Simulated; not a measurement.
# Re, PBE: a self-consistent calculation at fixed positions

Program: an electronic-structure code (development build), plane waves with its own PAW datasets. The system is an isolated atom, molecule or cluster in a periodic box.

## Input

Lengths are in Å, energies in eV and positions fractional. Keys for the starting density, mixing and convergence are left out.

```yaml
crystal:
  lattice:
    - [9.807205, 0.0, 0.0]
    - [0.0, 8.892257, 0.0]
    - [0.0, 0.0, 8.863791]
  atoms:
    - { symbol: Re, position: [0.926446, 0.319575, 0.922019] }
kpoints:
  mp_grid: { grid: [1, 1, 1], shift: [0.0, 0.0, 0.0] }
magnetization:
  spin_polarized: false
scf:
  occupations: { method: gaussian, width: 0.0327 }
  lower_state_search: "off"
hamiltonian:
  pseudopotentials: { kind: paw }
  xc: pbe
basis:
  ecutwfc: 420
```

## Result

- Free energy: -10856.6375 eV per cell, -10856.6375 eV per atom (its zero depends on the PAW datasets)
- Energy extrapolated to zero smearing: -10856.5914 eV per cell
- Valence electrons: 15
- k-points at the start of the run: 1
- Spin: not polarised

Electrons near each atom are the smooth valence density's integral over a sphere (radii in Å: Re 1.40). The spheres may overlap, only waves up to 11 Å⁻¹ are summed, and the values aren't ionic charges.

| Atom | Electrons |
|---|---|
| Re 1 | 12.87 |

Long-wave Fourier components of the smooth valence density, as its integral over the cell times exp(-iG·r), in electrons:

| h k l | d, Å | Re | Im |
|---|---|---|---|
| 1 0 0 | 9.807 | 12.5 | 6.24 |
| 0 1 0 | 8.892 | -5.84 | -12.5 |
| 0 0 1 | 8.864 | 12.2 | 6.48 |
| 1 1 0 | 6.588 | 0.32 | -12.9 |
| 1 -1 0 | 6.588 | -10.1 | 8.03 |
| 1 0 1 | 6.576 | 7.48 | 10.5 |
| 1 0 -1 | 6.576 | 12.9 | -0.36 |
| 0 1 1 | 6.278 | 0.67 | -12.7 |
| 0 1 -1 | 6.278 | -10.2 | -7.64 |
| 1 1 1 | 5.287 | 5.89 | -10.4 |
| 1 1 -1 | 5.287 | -5.36 | -10.7 |
| 1 -1 1 | 5.287 | -11.8 | 2.16 |
| 1 -1 -1 | 5.287 | -4.76 | 11.0 |
| 2 0 0 | 4.904 | 6.97 | 9.23 |

This state isn't known to be the ground state.
